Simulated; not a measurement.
# Sr2H2Br2, LDA +U: a self-consistent calculation at fixed positions

Program: an electronic-structure code (development build), plane waves with its own PAW datasets. The cell is strained, with displaced atoms. It was generated, and needn't be a real material.

## Input

Lengths are in Å, energies in eV and positions fractional. Keys for the starting density, mixing and convergence are left out.

```yaml
crystal:
  lattice:
    - [4.376901, -0.089034, 0.022105]
    - [-0.089034, 4.271002, 0.073239]
    - [0.037882, 0.125508, 7.411025]
  atoms:
    - { symbol: Sr, position: [0.994254, 0.503776, 0.168723] }
    - { symbol: Sr, position: [0.490621, 0.011506, 0.842316] }
    - { symbol: H, position: [0.996899, 0.983441, 0.991508] }
    - { symbol: H, position: [0.485491, 0.500119, 0.004719] }
    - { symbol: Br, position: [0.997697, 0.497578, 0.679965] }
    - { symbol: Br, position: [0.501852, 0.999919, 0.316063] }
kpoints:
  mp_grid: { grid: [4, 4, 3], shift: [0.0, 0.0, 0.0] }
magnetization:
  spin_polarized: false
scf:
  occupations: { method: gaussian, width: 0.0467 }
  lower_state_search: "off"
hamiltonian:
  pseudopotentials: { kind: paw }
  xc: lda
  hubbard:
    projectors: all-electron-ortho-atomic
    sites: [{ species: Br, l: p, u_eff: 6.55 }]
basis:
  ecutwfc: 420
```

## Result

- Free energy: -12314.6358 eV per cell, -2052.4393 eV per atom (its zero depends on the PAW datasets)
- Energy extrapolated to zero smearing: -12314.6358 eV per cell
- Valence electrons: 36
- k-points at the start of the run: 26
- Spin: not polarised

Electrons near each atom are the smooth valence density's integral over a sphere (radii in Å: Sr 1.40, H 0.66, Br 1.40). The spheres may overlap, only waves up to 11 Å⁻¹ are summed, and the values aren't ionic charges.

| Atom | Electrons |
|---|---|
| Sr 1 | 7.98 |
| Sr 2 | 7.99 |
| H 3 | 0.64 |
| H 4 | 0.64 |
| Br 5 | 6.16 |
| Br 6 | 6.17 |

Eigenvalues of the Hubbard occupation matrices (for one spin):

- Br 5 4p: 0.97 0.97 0.97
- Br 6 4p: 0.97 0.97 0.97

Long-wave Fourier components of the smooth valence density, as the integral over the cell of the density times exp(-iG·r), in electrons:

| h k l | d, Å | Re | Im |
|---|---|---|---|
| 0 0 1 | 7.407 | 5.65 | -0.33 |
| 1 0 0 | 4.374 | 0.01 | -0.09 |
| 0 1 0 | 4.266 | -0.02 | -0.27 |
| 1 0 1 | 3.785 | 0.02 | -2.48 |
| 0 1 1 | 3.753 | 0.95 | 2.40 |
| 1 0 -1 | 3.748 | -0.89 | 2.07 |
| 0 0 2 | 3.704 | -8.63 | 0.27 |
| 0 1 -1 | 3.643 | -0.09 | -2.48 |
| 1 -1 0 | 3.119 | -14.2 | -0.87 |
| 1 1 0 | 2.993 | -13.4 | 0.12 |
| 1 -1 -1 | 2.893 | -1.08 | -0.69 |
| 1 -1 1 | 2.857 | -0.52 | -0.22 |
| 0 1 2 | 2.846 | 0.77 | 12.0 |
| 1 0 2 | 2.842 | -0.07 | -11.6 |

This state isn't known to be the ground state.
